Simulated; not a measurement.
# SnTlAgSb2S6, PBE: a self-consistent calculation at fixed positions

Program: an electronic-structure code (development build), plane waves with its own PAW datasets. The cell is a crystal's, with a point defect. It was generated, and needn't be a real material.

## Input

Lengths are in Å, energies in eV and positions fractional. Keys for the starting density, mixing and convergence are left out.

```yaml
crystal:
  lattice:
    - [6.85443, 0.016918, 0.027474]
    - [-3.412564, 6.049135, -0.003416]
    - [0.029465, 0.012781, 7.324158]
  atoms:
    - { symbol: Sn, position: [0.00177, 0.998031, 0.004495] }
    - { symbol: Tl, position: [0.335455, 0.659598, 0.371705] }
    - { symbol: Ag, position: [0.668953, 0.3336, 0.626058] }
    - { symbol: Sb, position: [0.340551, 0.665721, 0.938804] }
    - { symbol: Sb, position: [0.653287, 0.321269, 0.071079] }
    - { symbol: S, position: [0.207585, 0.337773, 0.772706] }
    - { symbol: S, position: [0.664174, 0.875078, 0.762336] }
    - { symbol: S, position: [0.14259, 0.793109, 0.774582] }
    - { symbol: S, position: [0.809014, 0.675637, 0.230545] }
    - { symbol: S, position: [0.331373, 0.137252, 0.250693] }
    - { symbol: S, position: [0.869419, 0.215866, 0.236041] }
kpoints:
  mp_grid: { grid: [3, 3, 3], shift: [0.0, 0.5, 0.5] }
magnetization:
  spin_polarized: false
scf:
  occupations: { method: fermi_dirac }
  lower_state_search: "off"
hamiltonian:
  pseudopotentials: { kind: paw }
  xc: pbe
basis:
  ecutwfc: 420
```

## Result

- Free energy: -43441.4742 eV per cell, -3949.2249 eV per atom (its zero depends on the PAW datasets)
- Energy extrapolated to zero smearing: -43441.4690 eV per cell
- Valence electrons: 112
- k-points at the start of the run: 14
- Spin: not polarised

Electrons near each atom are the smooth valence density's integral over a sphere (radii in Å: Sn 1.40, Tl 1.40, Ag 1.40, Sb 1.40, S 1.32). The spheres may overlap, only waves up to 11 Å⁻¹ are summed, and the values aren't ionic charges.

| Atom | Electrons |
|---|---|
| Sn 1 | 12.08 |
| Tl 2 | 11.13 |
| Ag 3 | 17.67 |
| Sb 4 | 13.34 |
| Sb 5 | 13.26 |
| S 6 | 5.30 |
| S 7 | 5.29 |
| S 8 | 5.34 |
| S 9 | 5.28 |
| S 10 | 5.31 |
| S 11 | 5.34 |

Long-wave Fourier components of the smooth valence density, as its integral over the cell times exp(-iG·r), in electrons:

| h k l | d, Å | Re | Im |
|---|---|---|---|
| 0 0 1 | 7.324 | 19.7 | 3.09 |
| 0 1 0 | 6.058 | -10.2 | -5.98 |
| 1 0 0 | 5.978 | -11.5 | 4.63 |
| 1 -1 0 | 5.953 | -9.88 | -4.77 |
| 0 1 1 | 4.676 | 10.1 | 2.31 |
| 0 1 -1 | 4.660 | 9.47 | 6.40 |
| 1 0 1 | 4.651 | 7.58 | -7.01 |
| 1 -1 1 | 4.632 | 9.77 | 1.06 |
| 1 0 -1 | 4.612 | 9.59 | -2.03 |
| 1 -1 -1 | 4.608 | 9.21 | 6.74 |
| 0 0 2 | 3.662 | 2.02 | -6.19 |
| 1 1 0 | 3.487 | 43.3 | 1.63 |
| 1 -2 0 | 3.472 | 43.6 | -2.33 |
| 2 -1 0 | 3.427 | 42.9 | -1.74 |

This state isn't known to be the ground state.
